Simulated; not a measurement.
# H2Zn6, PBEsol: a self-consistent calculation at fixed positions

Program: an electronic-structure code (development build), plane waves with its own PAW datasets. The cell is a known structure type with other elements put in, at an estimated volume. It was generated, and needn't be a real material.

## Input

Lengths are in Å, energies in eV and positions fractional. Keys for the starting density, mixing and convergence are left out.

```yaml
crystal:
  lattice:
    - [0.0, 3.562075, 0.0]
    - [3.562075, 0.0, 0.0]
    - [1.781037, 1.781037, -7.348658]
  atoms:
    - { symbol: H, position: [0.11755, 0.11755, 0.7649] }
    - { symbol: H, position: [0.88245, 0.88245, 0.2351] }
    - { symbol: Zn, position: [0.5, 0.0, 0.0] }
    - { symbol: Zn, position: [0.0, 0.5, 0.0] }
    - { symbol: Zn, position: [0.75, 0.25, 0.5] }
    - { symbol: Zn, position: [0.25, 0.75, 0.5] }
    - { symbol: Zn, position: [0.62872, 0.62872, 0.74256] }
    - { symbol: Zn, position: [0.37128, 0.37128, 0.25744] }
kpoints:
  mp_grid: { grid: [5, 5, 3], shift: [0.5, 0.5, 0.0] }
magnetization:
  spin_polarized: false
scf:
  occupations: { method: fermi_dirac }
  lower_state_search: "off"
hamiltonian:
  pseudopotentials: { kind: paw }
  xc: pbesol
basis:
  ecutwfc: 420
```

## Result

- Free energy: -19712.8762 eV per cell, -2464.1095 eV per atom (its zero depends on the PAW datasets)
- Energy extrapolated to zero smearing: -19712.8328 eV per cell
- Valence electrons: 74
- k-points at the start of the run: 24
- Spin: not polarised

Electrons near each atom are the smooth valence density's integral over a sphere (radii in Å: H 0.66, Zn 1.40). The spheres may overlap, only waves up to 11 Å⁻¹ are summed, and the values aren't ionic charges.

| Atom | Electrons |
|---|---|
| H 1 | 0.48 |
| H 2 | 0.48 |
| Zn 3 | 11.50 |
| Zn 4 | 11.50 |
| Zn 5 | 11.57 |
| Zn 6 | 11.57 |
| Zn 7 | 11.53 |
| Zn 8 | 11.53 |

Long-wave Fourier components of the smooth valence density, as its integral over the cell times exp(-iG·r), in electrons:

| h k l | d, Å | Re | Im |
|---|---|---|---|
| 0 0 1 | 7.349 | -0.88 | 0.00 |
| 0 0 2 | 3.674 | 17.2 | 0.00 |
| 0 1 0 | 3.462 | -11.5 | 0.00 |
| 0 1 1 | 3.462 | -11.4 | 0.00 |
| 1 0 0 | 3.462 | -11.5 | 0.00 |
| 1 0 1 | 3.462 | -11.4 | 0.00 |
| 0 1 2 | 2.881 | 11.7 | 0.00 |
| 0 1 -1 | 2.881 | 11.7 | 0.00 |
| 1 0 2 | 2.881 | 11.7 | 0.00 |
| 1 0 -1 | 2.881 | 11.7 | 0.00 |
| 1 -1 0 | 2.519 | -14.0 | 0.00 |
| 1 1 1 | 2.519 | -14.0 | 0.00 |
| 0 0 3 | 2.450 | 1.80 | 0.00 |
| 1 -1 1 | 2.383 | -0.61 | 0.00 |

This state isn't known to be the ground state.
